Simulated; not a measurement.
# Ca2LaSnO, LDA: a self-consistent calculation at fixed positions

Program: an electronic-structure code (development build), plane waves with its own PAW datasets. The cell is a crystal's, with a point defect. It was generated, and needn't be a real material.

## Input

Lengths are in Å, energies in eV and positions fractional. Keys for the starting density, mixing and convergence are left out.

```yaml
crystal:
  lattice:
    - [4.858553, 0.000696, -0.002014]
    - [0.000696, 4.827566, 0.023049]
    - [-0.002014, 0.023049, 4.813516]
  atoms:
    - { symbol: Ca, position: [0.037795, 0.467983, 0.509291] }
    - { symbol: Ca, position: [0.51662, 0.002003, 0.457915] }
    - { symbol: La, position: [0.489325, 0.536073, 0.010821] }
    - { symbol: Sn, position: [0.942385, 0.982821, 0.01631] }
    - { symbol: O, position: [0.478489, 0.545493, 0.498624] }
kpoints:
  mp_grid: { grid: [4, 4, 4], shift: [0.5, 0.0, 0.5] }
magnetization:
  spin_polarized: false
scf:
  occupations: { method: fermi_dirac, width: 0.0104 }
  lower_state_search: "off"
hamiltonian:
  pseudopotentials: { kind: paw }
  xc: lda
basis:
  ecutwfc: 420
```

## Result

- Free energy: -16061.1633 eV per cell, -3212.2327 eV per atom (its zero depends on the PAW datasets)
- Energy extrapolated to zero smearing: -16061.1626 eV per cell
- Valence electrons: 51
- k-points at the start of the run: 32
- Spin: not polarised

Electrons near each atom are the smooth valence density's integral over a sphere (radii in Å: Ca 1.40, La 1.40, Sn 1.40, O 0.95). The spheres may overlap, only waves up to 11 Å⁻¹ are summed, and the values aren't ionic charges.

| Atom | Electrons |
|---|---|
| Ca 1 | 8.65 |
| Ca 2 | 8.68 |
| La 3 | 8.38 |
| Sn 4 | 12.42 |
| O 5 | 5.68 |

Long-wave Fourier components of the smooth valence density, as its integral over the cell times exp(-iG·r), in electrons:

| h k l | d, Å | Re | Im |
|---|---|---|---|
| 1 0 0 | 4.859 | -2.22 | 1.77 |
| 0 1 0 | 4.827 | -0.83 | 2.75 |
| 0 0 1 | 4.813 | -2.04 | -3.26 |
| 1 1 0 | 3.425 | 5.32 | 3.58 |
| 0 1 1 | 3.425 | 9.21 | -0.54 |
| 1 -1 0 | 3.424 | 6.12 | 8.97 |
| 1 0 -1 | 3.421 | 7.73 | 2.92 |
| 1 0 1 | 3.418 | 8.90 | 5.87 |
| 0 1 -1 | 3.392 | 8.70 | 4.51 |
| 1 -1 -1 | 2.800 | 16.4 | -1.65 |
| 1 1 1 | 2.799 | 16.7 | 2.83 |
| 1 1 -1 | 2.783 | 15.7 | 2.62 |
| 1 -1 1 | 2.780 | 16.8 | -1.50 |
| 2 0 0 | 2.429 | 19.8 | 2.70 |

This state isn't known to be the ground state.
